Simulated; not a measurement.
# Tl2Ba2Cl2O5, r2SCAN: a self-consistent calculation at fixed positions

Program: an electronic-structure code (development build), plane waves with its own PAW datasets. The cell is a crystal's, with a point defect. It was generated, and needn't be a real material.

## Input

Lengths are in Å, energies in eV and positions fractional. Keys for the starting density, mixing and convergence are left out.

```yaml
crystal:
  lattice:
    - [0.008502, 4.307122, 0.002771]
    - [4.307351, 0.008502, -0.006392]
    - [2.176564, 2.149733, -12.725718]
  atoms:
    - { symbol: Tl, position: [0.5551, 0.59742, 0.832842] }
    - { symbol: Tl, position: [0.443638, 0.420321, 0.173238] }
    - { symbol: Ba, position: [0.999401, 0.01667, 0.007376] }
    - { symbol: Ba, position: [0.842834, 0.829204, 0.334326] }
    - { symbol: Cl, position: [0.687548, 0.743094, 0.585846] }
    - { symbol: Cl, position: [0.289684, 0.308724, 0.422027] }
    - { symbol: O, position: [0.527916, 0.515559, 0.011667] }
    - { symbol: O, position: [0.569004, 0.064623, 0.818598] }
    - { symbol: O, position: [0.119844, 0.569193, 0.81855] }
    - { symbol: O, position: [0.410067, 0.938045, 0.176087] }
    - { symbol: O, position: [0.893565, 0.434313, 0.18546] }
kpoints:
  mp_grid: { grid: [4, 4, 2], shift: [0.5, 0.0, 0.5] }
magnetization:
  spin_polarized: false
scf:
  occupations: { method: fermi_dirac }
  lower_state_search: "off"
hamiltonian:
  pseudopotentials: { kind: paw }
  xc: r2scan
basis:
  ecutwfc: 500
```

## Result

- Free energy: -39856.2505 eV per cell, -3623.2955 eV per atom (its zero depends on the PAW datasets)
- Energy extrapolated to zero smearing: -39856.1004 eV per cell
- Valence electrons: 90
- k-points at the start of the run: 16
- Spin: not polarised

Electrons near each atom are the smooth valence density's integral over a sphere (radii in Å: Tl 1.40, Ba 1.40, Cl 1.28, O 0.95). The spheres may overlap, only waves up to 11 Å⁻¹ are summed, and the values aren't ionic charges.

| Atom | Electrons |
|---|---|
| Tl 1 | 11.51 |
| Tl 2 | 11.63 |
| Ba 3 | 7.29 |
| Ba 4 | 7.33 |
| Cl 5 | 6.02 |
| Cl 6 | 6.19 |
| O 7 | 5.65 |
| O 8 | 5.53 |
| O 9 | 5.56 |
| O 10 | 5.64 |
| O 11 | 5.67 |

Long-wave Fourier components of the smooth valence density, as its integral over the cell times exp(-iG·r), in electrons:

| h k l | d, Å | Re | Im |
|---|---|---|---|
| 0 0 1 | 12.724 | 20.5 | -8.67 |
| 0 0 2 | 6.362 | -10.9 | 4.82 |
| 0 1 1 | 4.249 | -15.5 | -2.50 |
| 1 0 0 | 4.248 | -18.0 | 4.19 |
| 1 0 1 | 4.246 | -11.7 | -4.82 |
| 0 1 0 | 4.245 | -14.4 | 5.86 |
| 0 0 3 | 4.241 | -22.4 | -0.99 |
| 0 1 2 | 3.845 | 1.99 | -1.39 |
| 1 0 -1 | 3.842 | -3.34 | 1.70 |
| 1 0 2 | 3.838 | 6.19 | 1.79 |
| 0 1 -1 | 3.836 | 2.31 | -1.24 |
| 0 1 3 | 3.293 | 6.88 | 3.34 |
| 1 0 -2 | 3.290 | 4.42 | -2.90 |
| 1 0 3 | 3.286 | 8.88 | 5.50 |

This state isn't known to be the ground state.
